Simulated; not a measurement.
# Li5Sr, PBE: a self-consistent calculation at fixed positions

Program: an electronic-structure code (development build), plane waves with its own PAW datasets. The cell is a known structure type with other elements put in, then strained and with its atoms displaced. It was generated, and needn't be a real material.

## Input

Lengths are in Å, energies in eV and positions fractional. Keys for the starting density, mixing and convergence are left out.

```yaml
crystal:
  lattice:
    - [5.242862, -0.04657, 0.037422]
    - [-2.661761, 4.435592, -0.042651]
    - [0.028865, -0.021323, 3.988384]
  atoms:
    - { symbol: Li, position: [0.369533, 0.695473, 0.044921] }
    - { symbol: Li, position: [0.655226, 0.326167, 0.993915] }
    - { symbol: Sr, position: [0.010571, 0.006657, 0.009813] }
    - { symbol: Li, position: [0.505325, 0.005917, 0.472207] }
    - { symbol: Li, position: [0.522876, 0.502783, 0.461509] }
    - { symbol: Li, position: [0.999932, 0.510999, 0.474708] }
kpoints:
  mp_grid: { grid: [4, 4, 5], shift: [0.0, 0.5, 0.0] }
magnetization:
  spin_polarized: false
scf:
  occupations: { method: fermi_dirac }
  lower_state_search: "off"
hamiltonian:
  pseudopotentials: { kind: paw }
  xc: pbe
basis:
  ecutwfc: 420
```

## Result

- Free energy: -4564.6207 eV per cell, -760.7701 eV per atom (its zero depends on the PAW datasets)
- Energy extrapolated to zero smearing: -4564.5548 eV per cell
- Valence electrons: 25
- k-points at the start of the run: 40
- Spin: not polarised

Electrons near each atom are the smooth valence density's integral over a sphere (radii in Å: Li 1.40, Sr 1.40). The spheres may overlap, only waves up to 11 Å⁻¹ are summed, and the values aren't ionic charges.

| Atom | Electrons |
|---|---|
| Li 1 | 2.95 |
| Li 2 | 2.97 |
| Sr 3 | 8.17 |
| Li 4 | 2.96 |
| Li 5 | 2.94 |
| Li 6 | 2.89 |

Long-wave Fourier components of the smooth valence density, as its integral over the cell times exp(-iG·r), in electrons:

| h k l | d, Å | Re | Im |
|---|---|---|---|
| 1 -1 0 | 4.542 | 2.18 | -0.62 |
| 1 0 0 | 4.471 | 1.42 | 0.20 |
| 0 1 0 | 4.412 | 2.43 | -0.04 |
| 0 0 1 | 3.988 | 3.99 | -2.17 |
| 1 -1 1 | 3.024 | 5.25 | 0.30 |
| 1 0 1 | 2.986 | 3.75 | 0.11 |
| 0 1 -1 | 2.974 | 4.39 | -0.53 |
| 1 -1 -1 | 2.971 | 4.33 | 0.08 |
| 1 0 -1 | 2.966 | 4.46 | -0.89 |
| 0 1 1 | 2.943 | 5.41 | 0.02 |
| 2 -1 0 | 2.621 | 5.58 | -0.36 |
| 1 -2 0 | 2.585 | 5.47 | 0.59 |
| 1 1 0 | 2.546 | 5.25 | -0.90 |
| 2 -2 0 | 2.271 | 5.99 | -0.26 |

This state isn't known to be the ground state.
